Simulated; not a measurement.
# Cu2F6Na2, PBE +U: a self-consistent calculation at fixed positions

Program: an electronic-structure code (development build), plane waves with its own PAW datasets. The cell is a known structure type with other elements put in, at an estimated volume. It was generated, and needn't be a real material.

## Input

Lengths are in Å, energies in eV and positions fractional. Keys for the starting density, mixing and convergence are left out.

```yaml
crystal:
  lattice:
    - [0.0, 4.2291559, 4.2291559]
    - [4.2291559, 0.0, 4.2291559]
    - [4.2291559, 4.2291559, 0.0]
  atoms:
    - { symbol: Cu, position: [0.0, 0.0, 0.0], spin: 1.0 }
    - { symbol: Cu, position: [0.5, 0.5, 0.5], spin: 1.0 }
    - { symbol: F, position: [0.75, 0.25, 0.25] }
    - { symbol: F, position: [0.25, 0.75, 0.75] }
    - { symbol: F, position: [0.25, 0.75, 0.25] }
    - { symbol: F, position: [0.75, 0.25, 0.75] }
    - { symbol: F, position: [0.25, 0.25, 0.75] }
    - { symbol: F, position: [0.75, 0.75, 0.25] }
    - { symbol: Na, position: [0.25, 0.25, 0.25] }
    - { symbol: Na, position: [0.75, 0.75, 0.75] }
kpoints:
  mp_grid: { grid: [4, 4, 4], shift: [0.0, 0.0, 0.0] }
magnetization:
  spin_polarized: true
scf:
  occupations: { method: fermi_dirac }
hamiltonian:
  pseudopotentials: { kind: paw }
  xc: pbe
  hubbard:
    sites: [{ species: Cu, l: d, u_eff: 3.34 }]
    projectors: all-electron-ortho-atomic
basis:
  ecutwfc: 420
```

## Result

- Free energy: -21074.3315 eV per cell, -2107.4331 eV per atom (its zero depends on the PAW datasets)
- Energy extrapolated to zero smearing: -21074.3242 eV per cell
- Valence electrons: 98
- k-points at the start of the run: 36 (the crystal's symmetry wasn't imposed)
- Spin: collinear
- Total spin moment of the cell: about 2.0 μB

Electrons near each atom are the smooth valence density's integral over a sphere (radii in Å: Cu 1.40, F 0.96, Na 1.40). The spheres may overlap, only waves up to 11 Å⁻¹ are summed, and the values aren't ionic charges. The spin moments are the program's own, from other spheres that don't overlap.

| Atom | Electrons | Spin moment, μB |
|---|---|---|
| Cu 1 | 18.24 | 0.76 |
| Cu 2 | 18.24 | 0.76 |
| F 3 | 6.66 | 0.08 |
| F 4 | 6.66 | 0.08 |
| F 5 | 6.66 | 0.07 |
| F 6 | 6.66 | 0.07 |
| F 7 | 6.66 | 0.08 |
| F 8 | 6.66 | 0.08 |
| Na 9 | 8.08 | 0.00 |
| Na 10 | 8.08 | 0.00 |

Long-wave Fourier components of the smooth valence density, as the integral over the cell of the density times exp(-iG·r), in electrons:

| h k l | d, Å | Re | Im |
|---|---|---|---|
| 0 1 1 | 4.229 | 30.0 | 0.00 |
| 1 0 1 | 4.229 | 30.0 | 0.00 |
| 1 1 0 | 4.229 | 30.0 | 0.00 |
| 0 1 -1 | 2.990 | 30.9 | 0.00 |
| 1 0 -1 | 2.990 | 30.9 | 0.00 |
| 1 1 2 | 2.990 | 30.9 | 0.00 |
| 1 2 1 | 2.990 | 30.9 | 0.00 |
| 1 -1 0 | 2.990 | 30.9 | 0.00 |
| 2 1 1 | 2.990 | 30.9 | 0.00 |
| 0 1 2 | 2.550 | 0.07 | 0.00 |
| 0 2 1 | 2.550 | 0.07 | 0.00 |
| 1 2 2 | 2.550 | 0.07 | 0.00 |
| 1 -1 -1 | 2.550 | 0.07 | 0.00 |
| 1 1 -1 | 2.550 | -0.07 | 0.00 |

This state isn't known to be the ground state.
